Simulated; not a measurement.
# In2Ag4Ce2, PBE: a self-consistent calculation at fixed positions

Program: an electronic-structure code (development build), plane waves with its own PAW datasets. The cell is disordered. It was generated, and needn't be a real material.

## Input

Lengths are in Å, energies in eV and positions fractional. Keys for the starting density, mixing and convergence are left out.

```yaml
crystal:
  lattice:
    - [5.535466, -0.373577, -0.158436]
    - [1.151253, 5.532811, 0.079908]
    - [0.917884, -0.116444, 6.061826]
  atoms:
    - { symbol: In, position: [0.641977, 0.271621, 0.397272] }
    - { symbol: In, position: [0.807785, 0.619568, 0.006354] }
    - { symbol: Ag, position: [0.2541, 0.875649, 0.2588] }
    - { symbol: Ag, position: [0.096544, 0.623563, 0.619174] }
    - { symbol: Ag, position: [0.695833, 0.789935, 0.418373] }
    - { symbol: Ag, position: [0.436511, 0.880859, 0.81916] }
    - { symbol: Ce, position: [0.903041, 0.1111, 0.828542] }
    - { symbol: Ce, position: [0.337187, 0.39628, 0.019275] }
kpoints:
  mp_grid: { grid: [4, 3, 3], shift: [0.0, 0.0, 0.5] }
magnetization:
  spin_polarized: false
scf:
  occupations: { method: fermi_dirac }
  lower_state_search: "off"
hamiltonian:
  pseudopotentials: { kind: paw }
  xc: pbe
basis:
  ecutwfc: 420
```

## Result

- Free energy: -54708.0047 eV per cell, -6838.5006 eV per atom (its zero depends on the PAW datasets)
- Energy extrapolated to zero smearing: -54707.7289 eV per cell
- Valence electrons: 126
- k-points at the start of the run: 19
- Spin: not polarised

Electrons near each atom are the smooth valence density's integral over a sphere (radii in Å: In 1.40, Ag 1.40, Ce 1.40). The spheres may overlap, only waves up to 11 Å⁻¹ are summed, and the values aren't ionic charges.

| Atom | Electrons |
|---|---|
| In 1 | 11.48 |
| In 2 | 11.74 |
| Ag 3 | 18.05 |
| Ag 4 | 18.14 |
| Ag 5 | 18.14 |
| Ag 6 | 18.21 |
| Ce 7 | 9.41 |
| Ce 8 | 9.43 |

Long-wave Fourier components of the smooth valence density, as its integral over the cell times exp(-iG·r), in electrons:

| h k l | d, Å | Re | Im |
|---|---|---|---|
| 0 0 1 | 6.086 | -5.32 | 1.53 |
| 0 1 0 | 5.598 | 6.66 | 36.7 |
| 1 0 0 | 5.458 | -7.98 | -0.84 |
| 1 0 1 | 4.330 | 0.36 | -1.11 |
| 1 1 0 | 4.202 | -7.90 | -4.24 |
| 0 1 1 | 4.139 | -0.90 | -12.6 |
| 0 1 -1 | 4.101 | 0.54 | -5.51 |
| 1 0 -1 | 3.841 | -6.91 | -15.4 |
| 1 -1 0 | 3.669 | -21.5 | -6.08 |
| 1 1 1 | 3.630 | -5.29 | -24.6 |
| 1 1 -1 | 3.307 | 4.58 | -6.64 |
| 1 -1 1 | 3.251 | -8.07 | -13.3 |
| 1 -1 -1 | 3.043 | 22.5 | 10.7 |
| 0 0 2 | 3.043 | -1.57 | 18.9 |

This state isn't known to be the ground state.
